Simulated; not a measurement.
# IBi2O4Sm, PBE: a self-consistent calculation at fixed positions

Program: an electronic-structure code (development build), plane waves with its own PAW datasets. The cell is a crystal's, with a point defect. It was generated, and needn't be a real material.

## Input

Lengths are in Å, energies in eV and positions fractional. Keys for the starting density, mixing and convergence are left out.

```yaml
crystal:
  lattice:
    - [3.938463, -0.050764, -0.042639]
    - [-0.050764, 4.032694, -0.167937]
    - [-0.103893, -0.409193, 9.339292]
  atoms:
    - { symbol: I, position: [0.504707, 0.502881, 0.73785] }
    - { symbol: Bi, position: [0.484633, 0.508438, 0.264983] }
    - { symbol: O, position: [0.475789, 5.3e-05, 0.85588] }
    - { symbol: O, position: [0.992367, 0.516789, 0.857209] }
    - { symbol: O, position: [0.455279, 0.032865, 0.138357] }
    - { symbol: O, position: [0.054012, 0.471422, 0.153015] }
    - { symbol: Bi, position: [0.981405, 0.913721, 0.489658] }
    - { symbol: Sm, position: [0.96936, 0.007996, 0.996997] }
kpoints:
  mp_grid: { grid: [5, 5, 2], shift: [0.5, 0.5, 0.5] }
magnetization:
  spin_polarized: false
scf:
  occupations: { method: fermi_dirac }
  lower_state_search: "off"
hamiltonian:
  pseudopotentials: { kind: paw }
  xc: pbe
basis:
  ecutwfc: 420
```

## Result

- Free energy: -42813.6976 eV per cell, -5351.7122 eV per atom (its zero depends on the PAW datasets)
- Energy extrapolated to zero smearing: -42813.3315 eV per cell
- Valence electrons: 87
- k-points at the start of the run: 25
- Spin: not polarised

Electrons near each atom are the smooth valence density's integral over a sphere (radii in Å: I 1.40, Bi 1.40, O 0.95, Sm 1.40). The spheres may overlap, only waves up to 11 Å⁻¹ are summed, and the values aren't ionic charges.

| Atom | Electrons |
|---|---|
| I 1 | 14.91 |
| Bi 2 | 12.93 |
| O 3 | 5.60 |
| O 4 | 5.61 |
| O 5 | 5.66 |
| O 6 | 5.73 |
| Bi 7 | 12.74 |
| Sm 8 | 13.78 |

Long-wave Fourier components of the smooth valence density, as its integral over the cell times exp(-iG·r), in electrons:

| h k l | d, Å | Re | Im |
|---|---|---|---|
| 0 0 1 | 9.312 | 12.8 | 1.38 |
| 0 0 2 | 4.656 | -6.09 | 1.95 |
| 0 1 0 | 4.020 | -2.57 | 4.02 |
| 1 0 0 | 3.937 | -1.41 | -1.02 |
| 0 1 -1 | 3.812 | 5.70 | -4.34 |
| 1 0 -1 | 3.657 | 5.36 | 1.55 |
| 1 0 1 | 3.596 | -0.99 | -4.09 |
| 0 1 1 | 3.581 | 3.02 | -8.38 |
| 0 1 -2 | 3.181 | 38.2 | 2.42 |
| 0 0 3 | 3.104 | -11.0 | -2.82 |
| 1 0 -2 | 3.042 | 35.7 | 2.14 |
| 1 0 2 | 2.972 | 30.5 | 5.46 |
| 0 1 2 | 2.922 | 30.0 | 4.24 |
| 1 -1 0 | 2.851 | 15.4 | -1.29 |

This state isn't known to be the ground state.
